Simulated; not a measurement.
# O5Pb2TeMg, PBE: a self-consistent calculation at fixed positions

Program: an electronic-structure code (development build), plane waves with its own PAW datasets. The cell is a crystal's, with a point defect. It was generated, and needn't be a real material.

## Input

Lengths are in Å, energies in eV and positions fractional. Keys for the starting density, mixing and convergence are left out.

```yaml
crystal:
  lattice:
    - [0.015111, 3.974946, 4.012761]
    - [3.984405, 0.022939, 4.004933]
    - [3.982578, 3.96529, 0.024766]
  atoms:
    - { symbol: O, position: [0.722114, 0.259667, 0.269571] }
    - { symbol: O, position: [0.262256, 0.74143, 0.730422] }
    - { symbol: O, position: [0.735833, 0.254541, 0.752498] }
    - { symbol: O, position: [0.256058, 0.261121, 0.738289] }
    - { symbol: O, position: [0.736732, 0.73446, 0.277575] }
    - { symbol: Pb, position: [0.24422, 0.255336, 0.258476] }
    - { symbol: Pb, position: [0.75038, 0.745061, 0.754106] }
    - { symbol: Te, position: [0.506298, 0.503598, 0.500008] }
    - { symbol: Mg, position: [0.998613, 0.011792, 0.997325] }
kpoints:
  mp_grid: { grid: [4, 4, 4], shift: [0.5, 0.5, 0.0] }
magnetization:
  spin_polarized: false
scf:
  occupations: { method: methfessel_paxton, width: 0.2386 }
  lower_state_search: "off"
hamiltonian:
  pseudopotentials: { kind: paw }
  xc: pbe
basis:
  ecutwfc: 420
```

## Result

- Free energy: -35551.4838 eV per cell, -3950.1649 eV per atom (its zero depends on the PAW datasets)
- Energy extrapolated to zero smearing: -35551.4842 eV per cell
- Valence electrons: 84
- k-points at the start of the run: 32
- Spin: not polarised

Electrons near each atom are the smooth valence density's integral over a sphere (radii in Å: O 0.95, Pb 1.40, Te 1.40, Mg 1.40). The spheres may overlap, only waves up to 11 Å⁻¹ are summed, and the values aren't ionic charges.

| Atom | Electrons |
|---|---|
| O 1 | 5.76 |
| O 2 | 5.77 |
| O 3 | 5.76 |
| O 4 | 5.72 |
| O 5 | 5.79 |
| Pb 6 | 11.79 |
| Pb 7 | 11.79 |
| Te 8 | 15.47 |
| Mg 9 | 9.47 |

Long-wave Fourier components of the smooth valence density, as its integral over the cell times exp(-iG·r), in electrons:

| h k l | d, Å | Re | Im |
|---|---|---|---|
| 1 1 1 | 4.616 | -4.36 | 5.60 |
| 1 0 0 | 4.593 | -5.93 | 5.74 |
| 0 1 0 | 4.581 | -6.18 | -5.67 |
| 0 0 1 | 4.578 | -6.66 | 5.54 |
| 1 1 0 | 3.996 | 5.53 | -1.12 |
| 0 1 1 | 3.976 | 5.69 | -0.51 |
| 1 0 1 | 3.958 | 15.7 | 0.20 |
| 1 2 1 | 2.825 | 16.6 | -2.26 |
| 2 1 1 | 2.824 | 25.1 | -0.93 |
| 1 0 -1 | 2.813 | 16.9 | -0.21 |
| 1 1 2 | 2.810 | 25.1 | -2.53 |
| 0 1 -1 | 2.801 | 25.1 | -0.98 |
| 1 -1 0 | 2.801 | 25.1 | -0.03 |
| 2 2 1 | 2.416 | -0.67 | 3.94 |

This state isn't known to be the ground state.
